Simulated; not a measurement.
# Se6Tl4Sn2, a composed functional: a self-consistent calculation at fixed positions

Program: an electronic-structure code (development build), plane waves with its own PAW datasets. The cell is a known structure type with other elements put in, at an estimated volume. It was generated, and needn't be a real material.

## Input

Lengths are in Å, energies in eV and positions fractional. Keys for the starting density, mixing and convergence are left out.

```yaml
crystal:
  lattice:
    - [0.0, 3.931097, 0.0]
    - [11.810198, -1.965549, 0.0]
    - [0.533201, 0.0, -7.549315]
  atoms:
    - { symbol: Se, position: [0.087, 0.174, 0.9884] }
    - { symbol: Se, position: [0.913, 0.826, 0.0116] }
    - { symbol: Tl, position: [0.5059, 0.0118, 0.7475] }
    - { symbol: Tl, position: [0.4941, 0.9882, 0.2525] }
    - { symbol: Tl, position: [0.3364, 0.6728, 0.7875] }
    - { symbol: Tl, position: [0.6636, 0.3272, 0.2125] }
    - { symbol: Sn, position: [0.1491, 0.2982, 0.7188] }
    - { symbol: Sn, position: [0.8509, 0.7018, 0.2812] }
    - { symbol: Se, position: [0.0894, 0.1788, 0.472] }
    - { symbol: Se, position: [0.9106, 0.8212, 0.528] }
    - { symbol: Se, position: [0.7141, 0.4282, 0.712] }
    - { symbol: Se, position: [0.2859, 0.5718, 0.288] }
kpoints:
  mp_grid: { grid: [5, 2, 3], shift: [0.5, 0.5, 0.0] }
magnetization:
  spin_polarized: false
scf:
  occupations: { method: fermi_dirac, width: 0.0465 }
  lower_state_search: "off"
hamiltonian:
  pseudopotentials: { kind: paw }
  xc: { exchange: r2scan, correlation: pbe }
basis:
  ecutwfc: 500
```

## Result

- Free energy: -90775.1176 eV per cell, -7564.5931 eV per atom (its zero depends on the PAW datasets)
- Energy extrapolated to zero smearing: -90775.1176 eV per cell
- Valence electrons: 176
- k-points at the start of the run: 15
- Spin: not polarised

Electrons near each atom are the smooth valence density's integral over a sphere (radii in Å: Se 1.40, Tl 1.40, Sn 1.40). The spheres may overlap, only waves up to 11 Å⁻¹ are summed, and the values aren't ionic charges.

| Atom | Electrons |
|---|---|
| Se 1 | 15.11 |
| Se 2 | 15.11 |
| Tl 3 | 11.12 |
| Tl 4 | 11.12 |
| Tl 5 | 11.16 |
| Tl 6 | 11.16 |
| Sn 7 | 12.41 |
| Sn 8 | 12.41 |
| Se 9 | 15.11 |
| Se 10 | 15.11 |
| Se 11 | 15.14 |
| Se 12 | 15.14 |

Long-wave Fourier components of the smooth valence density, as the integral over the cell of the density times exp(-iG·r), in electrons:

| h k l | d, Å | Re | Im |
|---|---|---|---|
| 0 1 0 | 11.781 | 4.95 | 0.00 |
| 0 0 1 | 7.549 | -6.53 | 0.00 |
| 0 1 1 | 6.570 | 20.6 | 0.00 |
| 0 1 -1 | 6.162 | -8.86 | 0.00 |
| 0 2 0 | 5.890 | -27.1 | 0.00 |
| 0 2 1 | 4.811 | -18.4 | 0.00 |
| 0 2 -1 | 4.493 | 13.6 | 0.00 |
| 0 3 0 | 3.927 | -5.49 | 0.00 |
| 1 0 0 | 3.877 | 22.3 | 0.00 |
| 1 -1 0 | 3.877 | 22.3 | 0.00 |
| 0 0 2 | 3.775 | -23.3 | 0.00 |
| 0 1 2 | 3.671 | 28.6 | 0.00 |
| 0 3 1 | 3.589 | 19.3 | 0.00 |
| 0 1 -2 | 3.523 | 42.8 | 0.00 |

This state isn't known to be the ground state.
